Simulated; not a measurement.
# Ti2Mn4O8, r2SCAN: a self-consistent calculation at fixed positions

Program: an electronic-structure code (development build), plane waves with its own PAW datasets. The cell is strained, with displaced atoms. It was generated, and needn't be a real material.

## Input

Lengths are in Å, energies in eV and positions fractional. Keys for the starting density, mixing and convergence are left out.

```yaml
crystal:
  lattice:
    - [0.075802, 4.167669, 4.164671]
    - [4.28675, 0.01187, 4.228604]
    - [4.290928, 4.23578, 0.007692]
  atoms:
    - { symbol: Ti, position: [0.116446, 0.133328, 0.133441] }
    - { symbol: Ti, position: [0.901385, 0.868337, 0.876929] }
    - { symbol: Mn, position: [0.50013, 0.503906, 0.528079] }
    - { symbol: Mn, position: [0.012912, 0.503559, 0.492698] }
    - { symbol: Mn, position: [0.528289, 0.492475, 0.978804] }
    - { symbol: Mn, position: [0.510207, 0.969783, 0.531538] }
    - { symbol: O, position: [0.258319, 0.255791, 0.276406] }
    - { symbol: O, position: [0.303705, 0.761818, 0.727083] }
    - { symbol: O, position: [0.290835, 0.276006, 0.673956] }
    - { symbol: O, position: [0.704504, 0.303236, 0.745757] }
    - { symbol: O, position: [0.713973, 0.2848, 0.245212] }
    - { symbol: O, position: [0.743944, 0.718029, 0.741359] }
    - { symbol: O, position: [0.269628, 0.715186, 0.246163] }
    - { symbol: O, position: [0.737719, 0.775836, 0.253363] }
kpoints:
  mp_grid: { grid: [4, 4, 4], shift: [0.5, 0.0, 0.0] }
magnetization:
  spin_polarized: false
scf:
  occupations: { method: fermi_dirac, width: 0.0825 }
  lower_state_search: "off"
hamiltonian:
  pseudopotentials: { kind: paw }
  xc: r2scan
basis:
  ecutwfc: 500
```

## Result

- Free energy: -25175.2151 eV per cell, -1798.2297 eV per atom (its zero depends on the PAW datasets)
- Energy extrapolated to zero smearing: -25174.9800 eV per cell
- Valence electrons: 132
- k-points at the start of the run: 32
- Spin: not polarised

Electrons near each atom are the smooth valence density's integral over a sphere (radii in Å: Ti 1.40, Mn 1.40, O 0.95). The spheres may overlap, only waves up to 11 Å⁻¹ are summed, and the values aren't ionic charges.

| Atom | Electrons |
|---|---|
| Ti 1 | 11.08 |
| Ti 2 | 11.29 |
| Mn 3 | 15.49 |
| Mn 4 | 15.16 |
| Mn 5 | 15.68 |
| Mn 6 | 15.70 |
| O 7 | 5.72 |
| O 8 | 5.90 |
| O 9 | 5.76 |
| O 10 | 5.85 |
| O 11 | 5.74 |
| O 12 | 5.82 |
| O 13 | 5.71 |
| O 14 | 5.75 |

Long-wave Fourier components of the smooth valence density, as its integral over the cell times exp(-iG·r), in electrons:

| h k l | d, Å | Re | Im |
|---|---|---|---|
| 1 1 1 | 4.900 | 19.2 | 1.99 |
| 0 0 1 | 4.889 | -16.5 | 4.75 |
| 0 1 0 | 4.883 | -18.0 | 2.52 |
| 1 0 0 | 4.785 | -18.0 | 1.35 |
| 0 1 1 | 4.250 | -1.57 | -3.49 |
| 1 0 1 | 4.195 | 0.98 | -3.11 |
| 1 1 0 | 4.192 | 1.30 | -2.21 |
| 1 1 2 | 3.014 | -16.0 | 3.35 |
| 1 2 1 | 3.010 | -15.3 | 5.42 |
| 0 1 -1 | 2.986 | 16.0 | 1.49 |
| 1 0 -1 | 2.959 | 15.9 | 12.1 |
| 1 -1 0 | 2.957 | 15.5 | -1.60 |
| 2 1 1 | 2.945 | -15.0 | 0.38 |
| 1 2 2 | 2.579 | -25.4 | 3.55 |

This state isn't known to be the ground state.
